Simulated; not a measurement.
# Li8P8, PBE: a self-consistent calculation at fixed positions

Program: an electronic-structure code (development build), plane waves with its own PAW datasets. The cell is strained, with displaced atoms. It was generated, and needn't be a real material.

## Input

Lengths are in Å, energies in eV and positions fractional. Keys for the starting density, mixing and convergence are left out.

```yaml
crystal:
  lattice:
    - [5.459841, -0.013089, -0.008704]
    - [-0.011584, 4.789137, -0.026265]
    - [0.713502, -0.049818, 9.011753]
  atoms:
    - { symbol: Li, position: [0.889568, 0.377806, 0.331887] }
    - { symbol: Li, position: [0.617792, 0.890074, 0.181372] }
    - { symbol: Li, position: [0.123243, 0.606077, 0.670835] }
    - { symbol: Li, position: [0.37381, 0.126123, 0.841187] }
    - { symbol: Li, position: [0.198138, 0.6284, 0.023953] }
    - { symbol: Li, position: [0.282731, 0.154367, 0.458852] }
    - { symbol: Li, position: [0.808985, 0.32306, 0.967317] }
    - { symbol: Li, position: [0.679021, 0.829091, 0.533235] }
    - { symbol: P, position: [0.0396, 0.893297, 0.2872] }
    - { symbol: P, position: [0.455007, 0.401216, 0.209098] }
    - { symbol: P, position: [0.989124, 0.129621, 0.703062] }
    - { symbol: P, position: [0.517351, 0.603714, 0.798031] }
    - { symbol: P, position: [0.197932, 0.185452, 0.099534] }
    - { symbol: P, position: [0.306282, 0.648817, 0.383787] }
    - { symbol: P, position: [0.811474, 0.841363, 0.892056] }
    - { symbol: P, position: [0.688121, 0.379784, 0.621138] }
kpoints:
  mp_grid: { grid: [4, 4, 2], shift: [0.5, 0.5, 0.0] }
magnetization:
  spin_polarized: false
scf:
  occupations: { method: fermi_dirac }
  lower_state_search: "off"
hamiltonian:
  pseudopotentials: { kind: paw }
  xc: pbe
basis:
  ecutwfc: 420
```

## Result

- Free energy: -7690.4639 eV per cell, -480.6540 eV per atom (its zero depends on the PAW datasets)
- Energy extrapolated to zero smearing: -7690.4625 eV per cell
- Valence electrons: 64
- k-points at the start of the run: 16
- Spin: not polarised

Electrons near each atom are the smooth valence density's integral over a sphere (radii in Å: Li 1.40, P 1.39). The spheres may overlap, only waves up to 11 Å⁻¹ are summed, and the values aren't ionic charges.

| Atom | Electrons |
|---|---|
| Li 1 | 2.79 |
| Li 2 | 2.81 |
| Li 3 | 2.89 |
| Li 4 | 2.92 |
| Li 5 | 3.01 |
| Li 6 | 2.94 |
| Li 7 | 2.90 |
| Li 8 | 2.85 |
| P 9 | 4.81 |
| P 10 | 5.10 |
| P 11 | 4.68 |
| P 12 | 4.96 |
| P 13 | 4.89 |
| P 14 | 5.00 |
| P 15 | 4.67 |
| P 16 | 4.89 |

Long-wave Fourier components of the smooth valence density, as its integral over the cell times exp(-iG·r), in electrons:

| h k l | d, Å | Re | Im |
|---|---|---|---|
| 0 0 1 | 9.012 | 0.72 | 0.01 |
| 1 0 0 | 5.444 | 0.21 | -1.87 |
| 1 0 1 | 4.828 | -6.79 | -0.07 |
| 0 1 0 | 4.789 | -2.09 | -0.81 |
| 1 0 -1 | 4.508 | 5.91 | -0.26 |
| 0 0 2 | 4.506 | -5.21 | 0.80 |
| 0 1 -1 | 4.248 | 0.89 | -0.29 |
| 0 1 1 | 4.210 | 1.21 | -1.68 |
| 1 0 2 | 3.611 | 0.84 | 0.00 |
| 1 -1 0 | 3.603 | 4.60 | 1.63 |
| 1 1 0 | 3.588 | 2.45 | -0.63 |
| 1 -1 1 | 3.416 | 0.99 | 0.61 |
| 1 1 1 | 3.384 | 0.18 | 1.93 |
| 1 0 -2 | 3.346 | -0.21 | 0.03 |

This state isn't known to be the ground state.
